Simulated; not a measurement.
# Gd4Rb2Cu2S8, PBE: a self-consistent calculation at fixed positions

Program: an electronic-structure code (development build), plane waves with its own PAW datasets. The cell matches entry 2204096 of the Crystallography Open Database, at 1.015 times its volume per atom.

## Input

Lengths are in Å, energies in eV and positions fractional. Keys for the starting density, mixing and convergence are left out.

```yaml
crystal:
  lattice:
    - [4.022887, 0.0, 0.0]
    - [2.011443, -6.888804, 0.0]
    - [0.0, 0.0, -13.88323]
  atoms:
    - { symbol: Gd, position: [0.36584, 0.26832, 0.93801] }
    - { symbol: Gd, position: [0.63416, 0.73168, 0.43801] }
    - { symbol: Gd, position: [0.63416, 0.73168, 0.06199] }
    - { symbol: Gd, position: [0.36584, 0.26832, 0.56199] }
    - { symbol: Rb, position: [0.10763, 0.78474, 0.75] }
    - { symbol: Rb, position: [0.89237, 0.21526, 0.25] }
    - { symbol: Cu, position: [0.83481, 0.33038, 0.75] }
    - { symbol: Cu, position: [0.16519, 0.66962, 0.25] }
    - { symbol: S, position: [0.42618, 0.14764, 0.75] }
    - { symbol: S, position: [0.57382, 0.85236, 0.25] }
    - { symbol: S, position: [0.26137, 0.47726, 0.39046] }
    - { symbol: S, position: [0.73863, 0.52274, 0.89046] }
    - { symbol: S, position: [0.73863, 0.52274, 0.60954] }
    - { symbol: S, position: [0.26137, 0.47726, 0.10954] }
    - { symbol: S, position: [0.0, 0.0, 0.0] }
    - { symbol: S, position: [0.0, 0.0, 0.5] }
kpoints:
  mp_grid: { grid: [5, 3, 2], shift: [0.0, 0.5, 0.0] }
magnetization:
  spin_polarized: false
scf:
  occupations: { method: fermi_dirac }
  lower_state_search: "off"
hamiltonian:
  pseudopotentials: { kind: paw }
  xc: pbe
basis:
  ecutwfc: 420
```

## Result

- Free energy: -64327.8595 eV per cell, -4020.4912 eV per atom (its zero depends on the PAW datasets)
- Energy extrapolated to zero smearing: -64326.1934 eV per cell
- Valence electrons: 176
- k-points at the start of the run: 16
- Spin: not polarised

Electrons near each atom are the smooth valence density's integral over a sphere (radii in Å: Gd 1.40, Rb 1.40, Cu 1.40, S 1.32). The spheres may overlap, only waves up to 11 Å⁻¹ are summed, and the values aren't ionic charges.

| Atom | Electrons |
|---|---|
| Gd 1 | 15.82 |
| Gd 2 | 15.82 |
| Gd 3 | 15.82 |
| Gd 4 | 15.82 |
| Rb 5 | 7.50 |
| Rb 6 | 7.50 |
| Cu 7 | 18.62 |
| Cu 8 | 18.62 |
| S 9 | 5.41 |
| S 10 | 5.41 |
| S 11 | 5.41 |
| S 12 | 5.41 |
| S 13 | 5.41 |
| S 14 | 5.41 |
| S 15 | 5.32 |
| S 16 | 5.32 |

Long-wave Fourier components of the smooth valence density, as its integral over the cell times exp(-iG·r), in electrons:

| h k l | d, Å | Re | Im |
|---|---|---|---|
| 0 0 2 | 6.942 | -1.71 | 0.00 |
| 0 1 0 | 6.889 | -25.3 | 0.00 |
| 0 1 1 | 6.171 | 46.2 | 0.00 |
| 0 1 -1 | 6.171 | -46.2 | 0.00 |
| 0 1 2 | 4.890 | 9.14 | 0.00 |
| 0 1 -2 | 4.890 | 9.14 | 0.00 |
| 1 0 0 | 3.862 | -8.82 | 0.00 |
| 1 1 0 | 3.862 | -8.82 | 0.00 |
| 0 1 3 | 3.841 | 20.7 | 0.00 |
| 0 1 -3 | 3.841 | -20.7 | 0.00 |
| 1 0 1 | 3.720 | -12.5 | 0.00 |
| 1 0 -1 | 3.720 | 12.5 | 0.00 |
| 1 1 1 | 3.720 | 12.5 | 0.00 |
| 1 1 -1 | 3.720 | -12.5 | 0.00 |

This state isn't known to be the ground state.
